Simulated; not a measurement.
# Ni4Pd4As4, r2SCAN: a self-consistent calculation at fixed positions

Program: an electronic-structure code (development build), plane waves with its own PAW datasets. The cell is a known structure type with other elements put in, then strained and with its atoms displaced. It was generated, and needn't be a real material.

## Input

Lengths are in Å, energies in eV and positions fractional. Keys for the starting density, mixing and convergence are left out.

```yaml
crystal:
  lattice:
    - [5.662073, 0.196922, -0.078]
    - [0.124648, 3.680487, -0.032563]
    - [-0.092643, -0.061102, 6.849065]
  atoms:
    - { symbol: Ni, position: [0.883606, 0.21255, 0.04662] }
    - { symbol: Ni, position: [0.662743, 0.738432, 0.557] }
    - { symbol: Ni, position: [0.373509, 0.23396, 0.457443] }
    - { symbol: Ni, position: [0.114783, 0.754655, 0.954104] }
    - { symbol: Pd, position: [0.983028, 0.21785, 0.671314] }
    - { symbol: Pd, position: [0.548471, 0.723678, 0.16112] }
    - { symbol: Pd, position: [0.447946, 0.238323, 0.844466] }
    - { symbol: Pd, position: [0.015487, 0.748432, 0.313081] }
    - { symbol: As, position: [0.226578, 0.234172, 0.104111] }
    - { symbol: As, position: [0.23792, 0.763961, 0.611676] }
    - { symbol: As, position: [0.754967, 0.208222, 0.413685] }
    - { symbol: As, position: [0.739124, 0.75404, 0.879889] }
kpoints:
  mp_grid: { grid: [3, 5, 3], shift: [0.5, 0.0, 0.0] }
magnetization:
  spin_polarized: false
scf:
  occupations: { method: fermi_dirac, width: 0.0552 }
  lower_state_search: "off"
hamiltonian:
  pseudopotentials: { kind: paw }
  xc: r2scan
basis:
  ecutwfc: 500
```

## Result

- Free energy: -70779.8899 eV per cell, -5898.3242 eV per atom (its zero depends on the PAW datasets)
- Energy extrapolated to zero smearing: -70779.8586 eV per cell
- Valence electrons: 204
- k-points at the start of the run: 23
- Spin: not polarised

Electrons near each atom are the smooth valence density's integral over a sphere (radii in Å: Ni 1.38, Pd 1.40, As 1.40). The spheres may overlap, only waves up to 11 Å⁻¹ are summed, and the values aren't ionic charges.

| Atom | Electrons |
|---|---|
| Ni 1 | 18.87 |
| Ni 2 | 18.61 |
| Ni 3 | 18.35 |
| Ni 4 | 18.81 |
| Pd 5 | 18.08 |
| Pd 6 | 17.65 |
| Pd 7 | 17.84 |
| Pd 8 | 17.84 |
| As 9 | 15.43 |
| As 10 | 15.01 |
| As 11 | 15.36 |
| As 12 | 15.15 |

Long-wave Fourier components of the smooth valence density, as its integral over the cell times exp(-iG·r), in electrons:

| h k l | d, Å | Re | Im |
|---|---|---|---|
| 0 0 1 | 6.846 | 2.68 | 3.18 |
| 1 0 0 | 5.651 | 8.34 | 2.40 |
| 1 0 -1 | 4.416 | 11.3 | -2.47 |
| 1 0 1 | 4.303 | 14.7 | -5.48 |
| 0 1 0 | 3.674 | 11.0 | 0.99 |
| 0 0 2 | 3.423 | 31.6 | -4.23 |
| 0 1 -1 | 3.259 | -0.89 | -0.59 |
| 0 1 1 | 3.215 | -0.36 | 3.26 |
| 1 1 0 | 3.181 | -2.87 | 1.86 |
| 1 -1 0 | 2.988 | 14.3 | -0.94 |
| 1 0 -2 | 2.963 | 5.81 | 5.90 |
| 1 1 -1 | 2.917 | 2.20 | -0.70 |
| 1 0 2 | 2.894 | -8.38 | -2.93 |
| 1 1 1 | 2.853 | 5.83 | -3.44 |

This state isn't known to be the ground state.
